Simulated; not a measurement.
# AuMn2Na3O6, a composed functional: a self-consistent calculation at fixed positions

Program: an electronic-structure code (development build), plane waves with its own PAW datasets. The cell is a known structure type with other elements put in, at an estimated volume. It was generated, and needn't be a real material.

## Input

Lengths are in Å, energies in eV and positions fractional. Keys for the starting density, mixing and convergence are left out.

```yaml
crystal:
  lattice:
    - [2.707341, 4.677096, 0.0]
    - [2.707341, -4.677096, 0.0]
    - [1.832461, 0.0, -5.32627]
  atoms:
    - { symbol: Au, position: [0.0, 0.0, 0.0] }
    - { symbol: Mn, position: [0.6664, 0.3336, 0.0] }
    - { symbol: Mn, position: [0.3336, 0.6664, 0.0] }
    - { symbol: Na, position: [0.5, 0.5, 0.5] }
    - { symbol: Na, position: [0.8328, 0.1672, 0.5] }
    - { symbol: Na, position: [0.1672, 0.8328, 0.5] }
    - { symbol: O, position: [0.6316, 0.943, 0.2094] }
    - { symbol: O, position: [0.057, 0.3684, 0.7906] }
    - { symbol: O, position: [0.3684, 0.057, 0.7906] }
    - { symbol: O, position: [0.943, 0.6316, 0.2094] }
    - { symbol: O, position: [0.7579, 0.7579, 0.8039] }
    - { symbol: O, position: [0.2421, 0.2421, 0.1961] }
kpoints:
  mp_grid: { grid: [4, 4, 4], shift: [0.5, 0.5, 0.5] }
magnetization:
  spin_polarized: false
scf:
  occupations: { method: fermi_dirac }
  lower_state_search: "off"
hamiltonian:
  pseudopotentials: { kind: paw }
  xc:
    exchange: { pbe: { weight: 1.0, kappa: 0.847, mu: 0.1146 } }
    correlation: pbe
basis:
  ecutwfc: 420
```

## Result

- Free energy: -28465.1330 eV per cell, -2372.0944 eV per atom (its zero depends on the PAW datasets)
- Energy extrapolated to zero smearing: -28464.9340 eV per cell
- Valence electrons: 112
- k-points at the start of the run: 20
- Spin: not polarised

Electrons near each atom are the smooth valence density's integral over a sphere (radii in Å: Au 1.40, Mn 1.40, Na 1.40, O 0.95). The spheres may overlap, only waves up to 11 Å⁻¹ are summed, and the values aren't ionic charges.

| Atom | Electrons |
|---|---|
| Au 1 | 18.78 |
| Mn 2 | 14.44 |
| Mn 3 | 14.44 |
| Na 4 | 8.47 |
| Na 5 | 8.52 |
| Na 6 | 8.52 |
| O 7 | 5.62 |
| O 8 | 5.62 |
| O 9 | 5.62 |
| O 10 | 5.62 |
| O 11 | 5.64 |
| O 12 | 5.64 |

Long-wave Fourier components of the smooth valence density, as its integral over the cell times exp(-iG·r), in electrons:

| h k l | d, Å | Re | Im |
|---|---|---|---|
| 0 0 1 | 5.326 | 27.4 | 0.00 |
| 1 -1 0 | 4.677 | 5.12 | 0.00 |
| 0 1 0 | 4.491 | 5.60 | 0.00 |
| 1 0 0 | 4.491 | 5.60 | 0.00 |
| 0 1 1 | 4.050 | 4.08 | 0.00 |
| 1 0 1 | 4.050 | 4.08 | 0.00 |
| 1 -1 1 | 3.514 | 3.21 | 0.00 |
| 1 -1 -1 | 3.514 | 3.21 | 0.00 |
| 0 1 -1 | 3.033 | 0.91 | 0.00 |
| 1 0 -1 | 3.033 | 0.91 | 0.00 |
| 1 1 1 | 2.671 | 10.5 | 0.00 |
| 0 0 2 | 2.663 | 27.6 | 0.00 |
| 1 -2 0 | 2.663 | 7.19 | 0.00 |
| 2 -1 0 | 2.663 | 7.19 | 0.00 |

This state isn't known to be the ground state.
